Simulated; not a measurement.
# S6Lu, PBEsol: a self-consistent calculation at fixed positions

Program: an electronic-structure code (development build), plane waves with its own PAW datasets. The system is an isolated atom, molecule or cluster in a periodic box.

## Input

Lengths are in Å, energies in eV and positions fractional. Keys for the starting density, mixing and convergence are left out.

```yaml
crystal:
  lattice:
    - [14.654846, 0.0, 0.0]
    - [0.0, 14.654846, 0.0]
    - [0.0, 0.0, 14.654846]
  atoms:
    - { symbol: S, position: [0.36434915, 0.421682113, 0.401209833] }
    - { symbol: S, position: [0.63565085, 0.421682113, 0.401209833] }
    - { symbol: Lu, position: [0.5, 0.5, 0.5] }
    - { symbol: S, position: [0.5, 0.343364226, 0.598790167] }
    - { symbol: S, position: [0.5, 0.656635774, 0.401209833] }
    - { symbol: S, position: [0.36434915, 0.578317887, 0.598790167] }
    - { symbol: S, position: [0.63565085, 0.578317887, 0.598790167] }
kpoints:
  mp_grid: { grid: [1, 1, 1], shift: [0.0, 0.0, 0.0] }
magnetization:
  spin_polarized: true
scf:
  occupations: { method: fermi_dirac }
hamiltonian:
  pseudopotentials: { kind: paw }
  xc: pbesol
basis:
  ecutwfc: 420
```

## Result

- Free energy: -19912.6934 eV per cell, -2844.6705 eV per atom (its zero depends on the PAW datasets)
- Energy extrapolated to zero smearing: -19912.6637 eV per cell
- Valence electrons: 61
- k-points at the start of the run: 1
- Spin: collinear
- Total spin moment of the cell: about 9.0 μB

Electrons near each atom are the smooth valence density's integral over a sphere (radii in Å: S 1.32, Lu 1.40). The spheres may overlap, only waves up to 11 Å⁻¹ are summed, and the values aren't ionic charges. The spin moments are the program's own, from other spheres that don't overlap.

| Atom | Electrons | Spin moment, μB |
|---|---|---|
| S 1 | 4.85 | 1.12 |
| S 2 | 4.85 | 1.12 |
| Lu 3 | 22.87 | -0.05 |
| S 4 | 4.84 | 1.12 |
| S 5 | 4.84 | 1.12 |
| S 6 | 4.85 | 1.12 |
| S 7 | 4.85 | 1.12 |

Long-wave Fourier components of the smooth valence density, as its integral over the cell times exp(-iG·r), in electrons:

| h k l | d, Å | Re | Im |
|---|---|---|---|
| 0 0 1 | 14.655 | -52.7 | 0.00 |
| 0 1 0 | 14.655 | -51.2 | 0.00 |
| 1 0 0 | 14.655 | -51.2 | 0.00 |
| 0 1 1 | 10.363 | 44.2 | 0.00 |
| 0 1 -1 | 10.363 | 45.6 | 0.00 |
| 1 0 1 | 10.363 | 44.9 | 0.00 |
| 1 0 -1 | 10.363 | 44.9 | 0.00 |
| 1 1 0 | 10.363 | 43.0 | 0.00 |
| 1 -1 0 | 10.363 | 43.0 | 0.00 |
| 1 1 1 | 8.461 | -39.8 | 0.00 |
| 1 1 -1 | 8.461 | -37.1 | 0.00 |
| 1 -1 1 | 8.461 | -37.1 | 0.00 |
| 1 -1 -1 | 8.461 | -39.8 | 0.00 |
| 0 0 2 | 7.327 | 33.0 | 0.00 |

This state isn't known to be the ground state.
